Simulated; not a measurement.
# P, a composed functional: a self-consistent calculation at fixed positions

Program: an electronic-structure code (development build), plane waves with its own PAW datasets. The system is an isolated atom, molecule or cluster in a periodic box.

## Input

Lengths are in Å, energies in eV and positions fractional. Keys for the starting density, mixing and convergence are left out.

```yaml
crystal:
  lattice:
    - [11.893697, 0.0, 0.0]
    - [0.0, 8.552481, 0.0]
    - [0.0, 0.0, 8.688974]
  atoms:
    - { symbol: P, position: [0.998495, 0.52782, 0.206804] }
kpoints:
  mp_grid: { grid: [1, 1, 1], shift: [0.0, 0.0, 0.0] }
magnetization:
  spin_polarized: false
scf:
  occupations: { method: fermi_dirac }
  lower_state_search: "off"
hamiltonian:
  pseudopotentials: { kind: paw }
  xc: { exchange: { rpw86: 0.36, pbe: 0.64 }, correlation: lyp }
basis:
  ecutwfc: 420
```

## Result

- Free energy: -757.0671 eV per cell, -757.0671 eV per atom (its zero depends on the PAW datasets)
- Energy extrapolated to zero smearing: -756.8592 eV per cell
- Valence electrons: 5
- k-points at the start of the run: 1
- Spin: not polarised

Electrons near each atom are the smooth valence density's integral over a sphere (radii in Å: P 1.39). The spheres may overlap, only waves up to 11 Å⁻¹ are summed, and the values aren't ionic charges.

| Atom | Electrons |
|---|---|
| P 1 | 3.67 |

Long-wave Fourier components of the smooth valence density, as its integral over the cell times exp(-iG·r), in electrons:

| h k l | d, Å | Re | Im |
|---|---|---|---|
| 1 0 0 | 11.894 | 4.64 | 0.04 |
| 0 0 1 | 8.689 | 1.16 | -4.19 |
| 0 1 0 | 8.553 | -4.26 | 0.75 |
| 1 0 1 | 7.016 | 1.12 | -3.88 |
| 1 0 -1 | 7.016 | 1.04 | 3.90 |
| 1 1 0 | 6.944 | -3.96 | 0.66 |
| 1 -1 0 | 6.944 | -3.95 | -0.74 |
| 0 1 1 | 6.095 | -0.36 | 3.75 |
| 0 1 -1 | 6.095 | -1.63 | -3.40 |
| 2 0 0 | 5.947 | 3.72 | 0.07 |
| 1 1 1 | 5.424 | -0.37 | 3.49 |
| 1 1 -1 | 5.424 | -1.48 | -3.18 |
| 1 -1 1 | 5.424 | -1.54 | 3.15 |
| 1 -1 -1 | 5.424 | -0.30 | -3.50 |

This state isn't known to be the ground state.
